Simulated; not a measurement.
# Co3S2Sn2, r2SCAN +U: a self-consistent calculation at fixed positions

Program: an electronic-structure code (development build), plane waves with its own PAW datasets. The cell matches entry 1528948 of the Crystallography Open Database, at 0.979 times its volume per atom.

## Input

Lengths are in Å, energies in eV and positions fractional. Keys for the starting density, mixing and convergence are left out.

```yaml
crystal:
  lattice:
    - [2.65993255, 1.53571459, 4.34514236]
    - [-2.65993255, 1.53571459, 4.34514236]
    - [0.0, -3.07141926, 4.34514236]
  atoms:
    - { symbol: Co, position: [0.0, 0.0, 0.5] }
    - { symbol: Co, position: [0.5, 0.0, 0.0] }
    - { symbol: Co, position: [0.0, 0.5, 0.0] }
    - { symbol: S, position: [0.283, 0.283, 0.283] }
    - { symbol: S, position: [0.717, 0.717, 0.717] }
    - { symbol: Sn, position: [0.5, 0.5, 0.5] }
    - { symbol: Sn, position: [0.0, 0.0, 0.0] }
kpoints:
  mp_grid: { grid: [4, 4, 4], shift: [0.0, 0.0, 0.0] }
magnetization:
  spin_polarized: true
scf:
  occupations: { method: fermi_dirac }
hamiltonian:
  pseudopotentials: { kind: paw }
  xc: r2scan
  hubbard:
    projectors: all-electron-ortho-atomic
    sites: [{ species: Co, l: d, u_eff: 2.87 }]
basis:
  ecutwfc: 500
```

## Result

- Free energy: -29280.6349 eV per cell, -4182.9478 eV per atom (its zero depends on the PAW datasets)
- Energy extrapolated to zero smearing: -29280.6004 eV per cell
- Valence electrons: 91
- k-points at the start of the run: 13
- Spin: collinear
- Total spin moment of the cell: about 3.1 μB

Electrons near each atom are the smooth valence density's integral over a sphere (radii in Å: Co 1.39, S 1.32, Sn 1.40). The spheres may overlap, only waves up to 11 Å⁻¹ are summed, and the values aren't ionic charges. The spin moments are the program's own, from other spheres that don't overlap.

| Atom | Electrons | Spin moment, μB |
|---|---|---|
| Co 1 | 17.25 | 1.24 |
| Co 2 | 17.25 | 1.24 |
| Co 3 | 17.25 | 1.24 |
| S 4 | 5.72 | -0.09 |
| S 5 | 5.72 | -0.09 |
| Sn 6 | 12.39 | -0.15 |
| Sn 7 | 12.28 | -0.02 |

Long-wave Fourier components of the smooth valence density, as its integral over the cell times exp(-iG·r), in electrons:

| h k l | d, Å | Re | Im |
|---|---|---|---|
| 1 1 1 | 4.345 | -39.1 | 0.00 |
| 1 0 0 | 4.344 | 12.9 | 0.00 |
| 0 1 0 | 4.344 | 12.9 | 0.00 |
| 0 0 1 | 4.344 | 12.9 | 0.00 |
| 1 0 1 | 3.762 | -1.21 | 0.00 |
| 0 1 1 | 3.762 | -1.21 | 0.00 |
| 1 1 0 | 3.762 | -1.21 | 0.00 |
| 2 1 1 | 2.660 | 5.54 | 0.00 |
| 1 1 2 | 2.660 | 5.54 | 0.00 |
| 1 2 1 | 2.660 | 5.54 | 0.00 |
| 1 -1 0 | 2.660 | 6.78 | 0.00 |
| 0 1 -1 | 2.660 | 6.78 | 0.00 |
| 1 0 -1 | 2.660 | 6.78 | 0.00 |
| 2 1 2 | 2.269 | 8.11 | 0.00 |

This state isn't known to be the ground state.
